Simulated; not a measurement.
# K2Se4Cr2, PBE with spin-orbit coupling: a self-consistent calculation at fixed positions

Program: an electronic-structure code (development build), plane waves with its own PAW datasets. The cell is a known structure type with other elements put in, at an estimated volume. It was generated, and needn't be a real material.

## Input

Lengths are in Å, energies in eV and positions fractional. Keys for the starting density, mixing and convergence are left out.

```yaml
crystal:
  lattice:
    - [3.46855, 0.0, 0.0]
    - [-1.734275, 3.003854, 0.0]
    - [0.0, 0.0, 16.983935]
  atoms:
    - { symbol: K, position: [0.0, 0.0, 0.0] }
    - { symbol: K, position: [0.0, 0.0, 0.5] }
    - { symbol: Se, position: [0.3333, 0.6667, 0.152] }
    - { symbol: Se, position: [0.6666, 0.3333, 0.652] }
    - { symbol: Se, position: [0.3333, 0.6667, 0.348] }
    - { symbol: Se, position: [0.6667, 0.3334, 0.848] }
    - { symbol: Cr, position: [0.0, 0.0, 0.25], spin: 3, spin_axis: [0.98624, 0.05089, 0.15726] }
    - { symbol: Cr, position: [0.0, 0.0, 0.75], spin: 3, spin_axis: [0.98624, 0.05089, 0.15726] }
kpoints:
  mp_grid: { grid: [6, 6, 1], shift: [0.0, 0.0, 0.5] }
magnetization:
  noncollinear: true
  spin_orbit: true
scf:
  occupations: { method: fermi_dirac, width: 0.0694 }
hamiltonian:
  pseudopotentials: { kind: paw_fr }
  xc: pbe
basis:
  ecutwfc: 420
```

## Result

- Free energy: -31712.2520 eV per cell, -3964.0315 eV per atom (its zero depends on the PAW datasets)
- Energy extrapolated to zero smearing: -31712.2289 eV per cell
- Valence electrons: 110
- k-points at the start of the run: 36
- Spin: spinor wavefunctions
- Total spin moment of the cell: about (6.0, 0.3, 0.1) μB

Electrons near each atom are the smooth valence density's integral over a sphere (radii in Å: K 1.40, Se 1.40, Cr 1.40). The spheres may overlap, only waves up to 11 Å⁻¹ are summed, and the values aren't ionic charges. The spin moments are the program's own, under a smooth weight round each atom that overlaps its neighbours', so an atom can show some of a neighbour's spin and they needn't add up to the total.

| Atom | Electrons | Spin moment (x, y, z), μB |
|---|---|---|
| K 1 | 7.90 | 0.01, 0.00, 0.00 |
| K 2 | 7.90 | 0.01, 0.00, 0.00 |
| Se 3 | 15.07 | -0.08, 0.00, 0.00 |
| Se 4 | 15.07 | -0.08, 0.00, 0.00 |
| Se 5 | 15.07 | -0.08, 0.00, 0.00 |
| Se 6 | 15.07 | -0.08, 0.00, 0.00 |
| Cr 7 | 13.17 | 2.75, 0.14, 0.06 |
| Cr 8 | 13.17 | 2.75, 0.14, 0.06 |

Long-wave Fourier components of the smooth valence density, as its integral over the cell times exp(-iG·r), in electrons:

| h k l | d, Å | Re | Im |
|---|---|---|---|
| 0 0 2 | 8.492 | -30.4 | 0.00 |
| 0 0 4 | 4.246 | -5.79 | 0.00 |
| 0 1 0 | 3.004 | 7.04 | 0.00 |
| 1 0 0 | 3.004 | 7.04 | 0.00 |
| 1 -1 0 | 3.004 | 7.03 | -0.01 |
| 0 1 1 | 2.958 | 30.6 | 0.00 |
| 0 1 -1 | 2.958 | -30.6 | 0.01 |
| 1 0 1 | 2.958 | -30.6 | 0.00 |
| 1 0 -1 | 2.958 | 30.6 | 0.01 |
| 1 -1 1 | 2.958 | 30.6 | 0.01 |
| 1 -1 -1 | 2.958 | -30.6 | -0.01 |
| 0 1 2 | 2.832 | -1.46 | -0.01 |
| 0 1 -2 | 2.832 | -1.46 | 0.00 |
| 1 0 2 | 2.832 | -1.46 | 0.01 |

This state isn't known to be the ground state.
